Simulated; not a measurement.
# B4Rh, a composed functional: a self-consistent calculation at fixed positions

Program: an electronic-structure code (development build), plane waves with its own PAW datasets. The system is an isolated atom, molecule or cluster in a periodic box.

## Input

Lengths are in Å, energies in eV and positions fractional. Keys for the starting density, mixing and convergence are left out.

```yaml
crystal:
  lattice:
    - [12.060551, 0.0, 0.0]
    - [0.0, 12.060551, 0.0]
    - [0.0, 0.0, 12.060551]
  atoms:
    - { symbol: B, position: [0.499997862, 0.376579583, 0.378046964] }
    - { symbol: B, position: [0.499997862, 0.376579583, 0.621953036] }
    - { symbol: Rh, position: [0.5, 0.5, 0.5], spin: 1 }
    - { symbol: B, position: [0.500002138, 0.623420417, 0.378046964] }
    - { symbol: B, position: [0.500002138, 0.623420417, 0.621953036] }
kpoints:
  mp_grid: { grid: [1, 1, 1], shift: [0, 0, 0] }
magnetization:
  spin_polarized: true
scf:
  occupations: { method: fermi_dirac }
hamiltonian:
  pseudopotentials: { kind: paw }
  xc:
    exchange: pbe
    correlation: pbe
    exx: { coeff: 0.204, omega: 0.163 }
basis:
  ecutwfc: 420
```

## Result

- Free energy: -7011.0601 eV per cell, -1402.2120 eV per atom (its zero depends on the PAW datasets)
- Energy extrapolated to zero smearing: -7011.0576 eV per cell
- Valence electrons: 29
- k-points at the start of the run: 1
- Spin: collinear
- Total spin moment of the cell: about 3.0 μB

Electrons near each atom are the smooth valence density's integral over a sphere (radii in Å: B 1.15, Rh 1.40). The spheres may overlap, only waves up to 11 Å⁻¹ are summed, and the values aren't ionic charges. The spin moments are the program's own, from other spheres that don't overlap.

| Atom | Electrons | Spin moment, μB |
|---|---|---|
| B 1 | 2.10 | 0.00 |
| B 2 | 2.13 | 0.40 |
| Rh 3 | 16.52 | -0.09 |
| B 4 | 2.12 | 0.40 |
| B 5 | 2.12 | 0.37 |

Long-wave Fourier components of the smooth valence density, as its integral over the cell times exp(-iG·r), in electrons:

| h k l | d, Å | Re | Im |
|---|---|---|---|
| 0 0 1 | 12.061 | -24.6 | 0.03 |
| 0 1 0 | 12.061 | -24.5 | 0.03 |
| 1 0 0 | 12.061 | -27.7 | 0.00 |
| 0 1 1 | 8.528 | 21.5 | -0.01 |
| 0 1 -1 | 8.528 | 21.4 | 0.00 |
| 1 0 1 | 8.528 | 23.6 | -0.03 |
| 1 0 -1 | 8.528 | 23.6 | 0.03 |
| 1 1 0 | 8.528 | 23.5 | -0.03 |
| 1 -1 0 | 8.528 | 23.5 | 0.03 |
| 1 1 1 | 6.963 | -20.7 | 0.01 |
| 1 1 -1 | 6.963 | -20.6 | 0.00 |
| 1 -1 1 | 6.963 | -20.6 | 0.00 |
| 1 -1 -1 | 6.963 | -20.7 | -0.01 |
| 0 0 2 | 6.030 | 15.4 | -0.04 |

A later search on this cell and these settings reached a state 33 meV per atom lower, so the state above isn't the ground state.
